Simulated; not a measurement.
# BrH2, a composed functional: a self-consistent calculation at fixed positions

Program: an electronic-structure code (development build), plane waves with its own PAW datasets. The cell is a known structure type with other elements put in, then strained and with its atoms displaced. It was generated, and needn't be a real material.

## Input

Lengths are in Å, energies in eV and positions fractional. Keys for the starting density, mixing and convergence are left out.

```yaml
crystal:
  lattice:
    - [-0.010198, 2.636508, 2.651602]
    - [2.673321, -0.025856, 2.66726]
    - [2.651652, 2.630496, -0.004186]
  atoms:
    - { symbol: Br, position: [0.029765, 0.036277, 0.955355] }
    - { symbol: H, position: [0.267408, 0.284557, 0.261798] }
    - { symbol: H, position: [0.775229, 0.73133, 0.75978] }
kpoints:
  mp_grid: { grid: [6, 6, 6], shift: [0.5, 0.0, 0.5] }
magnetization:
  spin_polarized: false
scf:
  occupations: { method: gaussian, width: 0.0103 }
  lower_state_search: "off"
hamiltonian:
  pseudopotentials: { kind: paw }
  xc: { exchange: b88, correlation: lyp }
basis:
  ecutwfc: 420
```

## Result

- Free energy: -2823.3086 eV per cell, -941.1029 eV per atom (its zero depends on the PAW datasets)
- Energy extrapolated to zero smearing: -2823.3085 eV per cell
- Valence electrons: 9
- k-points at the start of the run: 108
- Spin: not polarised

Electrons near each atom are the smooth valence density's integral over a sphere (radii in Å: Br 1.40, H 0.66). The spheres may overlap, only waves up to 11 Å⁻¹ are summed, and the values aren't ionic charges.

| Atom | Electrons |
|---|---|
| Br 1 | 5.91 |
| H 2 | 0.49 |
| H 3 | 0.49 |

Long-wave Fourier components of the smooth valence density, as its integral over the cell times exp(-iG·r), in electrons:

| h k l | d, Å | Re | Im |
|---|---|---|---|
| 0 1 0 | 3.094 | 2.68 | -0.66 |
| 1 0 0 | 3.070 | 2.89 | -0.54 |
| 0 0 1 | 3.061 | 2.78 | 0.81 |
| 1 1 1 | 3.054 | 3.03 | -0.43 |
| 0 1 1 | 2.667 | 1.11 | 0.24 |
| 1 1 0 | 2.662 | 0.92 | -0.68 |
| 1 0 1 | 2.646 | 1.06 | 0.42 |
| 1 -1 0 | 1.890 | 1.18 | -0.03 |
| 1 2 1 | 1.888 | 1.09 | -0.37 |
| 0 1 -1 | 1.883 | 1.11 | -0.24 |
| 1 0 -1 | 1.880 | 1.11 | -0.27 |
| 2 1 1 | 1.870 | 1.05 | -0.39 |
| 1 1 2 | 1.867 | 1.08 | -0.14 |
| 0 2 1 | 1.615 | 0.21 | -0.01 |

This state isn't known to be the ground state.
